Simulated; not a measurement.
# F6TiK2, PBE +U: a self-consistent calculation at fixed positions

Program: an electronic-structure code (development build), plane waves with its own PAW datasets. The cell matches entry 2310962 of the Crystallography Open Database, at 0.965 times its volume per atom.

## Input

Lengths are in Å, energies in eV and positions fractional. Keys for the starting density, mixing and convergence are left out.

```yaml
crystal:
  lattice:
    - [5.6481736, 0.0, 0.0]
    - [-2.8240868, 4.89146658, 0.0]
    - [0.0, 0.0, 4.60155665]
  atoms:
    - { symbol: F, position: [0.156, 0.844, 0.244] }
    - { symbol: F, position: [0.156, 0.312, 0.244] }
    - { symbol: F, position: [0.688, 0.844, 0.244] }
    - { symbol: F, position: [0.844, 0.156, 0.756] }
    - { symbol: F, position: [0.312, 0.156, 0.756] }
    - { symbol: F, position: [0.844, 0.688, 0.756] }
    - { symbol: Ti, position: [0.0, 0.0, 0.0] }
    - { symbol: K, position: [0.3333, 0.6667, 0.7] }
    - { symbol: K, position: [0.6667, 0.3333, 0.3] }
kpoints:
  mp_grid: { grid: [4, 4, 4], shift: [0.0, 0.0, 0.0] }
magnetization:
  spin_polarized: false
scf:
  occupations: { method: fermi_dirac }
hamiltonian:
  pseudopotentials: { kind: paw }
  xc: pbe
  hubbard:
    projectors: all-electron-ortho-atomic
    sites: [{ species: Ti, l: d, u_eff: 1.91 }]
basis:
  ecutwfc: 420
```

## Result

- Free energy: -10436.3137 eV per cell, -1159.5904 eV per atom (its zero depends on the PAW datasets)
- Energy extrapolated to zero smearing: -10436.3137 eV per cell
- Valence electrons: 72
- k-points at the start of the run: 24
- Spin: not polarised

Electrons near each atom are the smooth valence density's integral over a sphere (radii in Å: F 0.96, Ti 1.40, K 1.40). The spheres may overlap, only waves up to 11 Å⁻¹ are summed, and the values aren't ionic charges.

| Atom | Electrons |
|---|---|
| F 1 | 6.72 |
| F 2 | 6.72 |
| F 3 | 6.72 |
| F 4 | 6.72 |
| F 5 | 6.72 |
| F 6 | 6.72 |
| Ti 7 | 12.17 |
| K 8 | 7.84 |
| K 9 | 7.84 |

Eigenvalues of the Hubbard occupation matrices (for one spin):

- Ti 7 3d: 0.17 0.17 0.17 0.26 0.26

Long-wave Fourier components of the smooth valence density, as its integral over the cell times exp(-iG·r), in electrons:

| h k l | d, Å | Re | Im |
|---|---|---|---|
| 0 1 0 | 4.891 | 11.9 | 0.00 |
| 1 0 0 | 4.891 | 11.9 | 0.00 |
| 1 -1 0 | 4.891 | 11.9 | 0.00 |
| 0 0 1 | 4.602 | 6.32 | 0.00 |
| 0 1 1 | 3.352 | 9.02 | 0.00 |
| 0 1 -1 | 3.352 | 10.2 | 0.00 |
| 1 0 1 | 3.352 | 10.2 | 0.00 |
| 1 0 -1 | 3.352 | 9.02 | 0.00 |
| 1 -1 1 | 3.352 | 9.02 | 0.00 |
| 1 -1 -1 | 3.352 | 10.2 | 0.00 |
| 1 1 0 | 2.824 | 6.08 | 0.00 |
| 1 -2 0 | 2.824 | 6.08 | 0.00 |
| 2 -1 0 | 2.824 | 6.08 | 0.00 |
| 0 2 0 | 2.446 | -12.3 | 0.00 |

This state isn't known to be the ground state.
